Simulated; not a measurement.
# Si2Ru2Er, PBE: a self-consistent calculation at fixed positions

Program: an electronic-structure code (development build), plane waves with its own PAW datasets. The cell is strained, with displaced atoms. It was generated, and needn't be a real material.

## Input

Lengths are in Å, energies in eV and positions fractional. Keys for the starting density, mixing and convergence are left out.

```yaml
crystal:
  lattice:
    - [0.00335, 3.971368, -0.118257]
    - [4.078061, 0.00335, 0.088006]
    - [1.933452, 2.13148, -4.912998]
  atoms:
    - { symbol: Si, position: [0.434754, 0.299767, 0.265469] }
    - { symbol: Si, position: [0.532935, 0.643831, 0.76766] }
    - { symbol: Ru, position: [0.706199, 0.168264, 0.513271] }
    - { symbol: Ru, position: [0.21924, 0.727914, 0.529802] }
    - { symbol: Er, position: [0.021394, 0.062055, 0.970302] }
kpoints:
  mp_grid: { grid: [5, 5, 4], shift: [0.0, 0.0, 0.0] }
magnetization:
  spin_polarized: true
scf:
  occupations: { method: fermi_dirac }
hamiltonian:
  pseudopotentials: { kind: paw }
  xc: pbe
basis:
  ecutwfc: 420
```

## Result

- Free energy: -25117.0378 eV per cell, -5023.4076 eV per atom (its zero depends on the PAW datasets)
- Energy extrapolated to zero smearing: -25116.9488 eV per cell
- Valence electrons: 62
- k-points at the start of the run: 51
- Spin: collinear
- Total spin moment of the cell: about 2.7 μB

Electrons near each atom are the smooth valence density's integral over a sphere (radii in Å: Si 1.40, Ru 1.40, Er 1.40). The spheres may overlap, only waves up to 11 Å⁻¹ are summed, and the values aren't ionic charges. The spin moments are the program's own, from other spheres that don't overlap.

| Atom | Electrons | Spin moment, μB |
|---|---|---|
| Si 1 | 4.40 | 0.00 |
| Si 2 | 4.58 | 0.00 |
| Ru 3 | 15.87 | 0.02 |
| Ru 4 | 15.68 | 0.01 |
| Er 5 | 20.10 | 2.62 |

Long-wave Fourier components of the smooth valence density, as its integral over the cell times exp(-iG·r), in electrons:

| h k l | d, Å | Re | Im |
|---|---|---|---|
| 0 0 1 | 4.888 | -8.00 | 6.96 |
| 0 1 0 | 3.821 | 17.8 | -5.25 |
| 1 0 1 | 3.753 | 17.6 | 1.04 |
| 0 1 1 | 3.705 | 7.49 | -4.60 |
| 1 0 0 | 3.602 | 11.8 | -2.71 |
| 1 1 1 | 2.847 | -1.12 | -11.7 |
| 1 -1 0 | 2.837 | -3.40 | 5.10 |
| 0 1 -1 | 2.601 | 10.1 | -7.80 |
| 1 0 2 | 2.594 | 11.5 | 3.05 |
| 1 -1 1 | 2.535 | 26.4 | 2.00 |
| 0 1 2 | 2.493 | 17.7 | -0.02 |
| 1 1 2 | 2.473 | 26.4 | 2.36 |
| 1 0 -1 | 2.448 | 11.9 | -3.90 |
| 1 1 0 | 2.447 | 23.6 | 1.92 |

This state isn't known to be the ground state. An open f shell has many self-consistent states, and a run often ends in a higher one.
